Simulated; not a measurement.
# Cu2F4, PBE: a self-consistent calculation at fixed positions

Program: an electronic-structure code (development build), plane waves with its own PAW datasets. The cell is a known structure type with other elements put in, at an estimated volume. It was generated, and needn't be a real material.

## Input

Lengths are in Å, energies in eV and positions fractional. Keys for the starting density, mixing and convergence are left out.

```yaml
crystal:
  lattice:
    - [4.80282848, 0.0, 0.0]
    - [0.0, 4.80282848, 0.0]
    - [0.0, 0.0, 3.15714736]
  atoms:
    - { symbol: Cu, position: [0.0, 0.0, 0.0], spin: 1.0 }
    - { symbol: Cu, position: [0.5, 0.5, 0.5], spin: -1.0 }
    - { symbol: F, position: [0.304, 0.304, 0.0] }
    - { symbol: F, position: [0.696, 0.696, 0.0] }
    - { symbol: F, position: [0.804, 0.196, 0.5] }
    - { symbol: F, position: [0.196, 0.804, 0.5] }
kpoints:
  mp_grid: { grid: [4, 4, 6], shift: [0.5, 0.5, 0.5] }
magnetization:
  spin_polarized: true
scf:
  occupations: { method: fermi_dirac }
hamiltonian:
  pseudopotentials: { kind: paw }
  xc: pbe
basis:
  ecutwfc: 420
```

## Result

- Free energy: -16481.7074 eV per cell, -2746.9512 eV per atom (its zero depends on the PAW datasets)
- Energy extrapolated to zero smearing: -16481.6610 eV per cell
- Valence electrons: 66
- k-points at the start of the run: 18
- Spin: collinear
- Total spin moment of the cell: about -2.0 μB

Electrons near each atom are the smooth valence density's integral over a sphere (radii in Å: Cu 1.40, F 0.96). The spheres may overlap, only waves up to 11 Å⁻¹ are summed, and the values aren't ionic charges. The spin moments are the program's own, from other spheres that don't overlap.

| Atom | Electrons | Spin moment, μB |
|---|---|---|
| Cu 1 | 18.44 | -0.73 |
| Cu 2 | 18.44 | -0.73 |
| F 3 | 6.70 | -0.13 |
| F 4 | 6.70 | -0.13 |
| F 5 | 6.70 | -0.13 |
| F 6 | 6.70 | -0.13 |

Long-wave Fourier components of the smooth valence density, as its integral over the cell times exp(-iG·r), in electrons:

| h k l | d, Å | Re | Im |
|---|---|---|---|
| 1 1 0 | 3.396 | 32.7 | 0.00 |
| 1 -1 0 | 3.396 | 32.7 | 0.00 |
| 0 1 1 | 2.638 | 20.4 | 0.00 |
| 0 1 -1 | 2.638 | 20.4 | 0.00 |
| 1 0 1 | 2.638 | 20.4 | 0.00 |
| 1 0 -1 | 2.638 | 20.4 | 0.00 |
| 0 2 0 | 2.401 | 11.1 | 0.00 |
| 2 0 0 | 2.401 | 11.1 | 0.00 |
| 1 1 1 | 2.312 | -16.3 | 0.00 |
| 1 1 -1 | 2.312 | -16.3 | 0.00 |
| 1 -1 1 | 2.312 | 16.3 | 0.00 |
| 1 -1 -1 | 2.312 | 16.3 | 0.00 |
| 1 2 0 | 2.148 | 10.1 | 0.00 |
| 1 -2 0 | 2.148 | -10.1 | 0.00 |

This state isn't known to be the ground state.
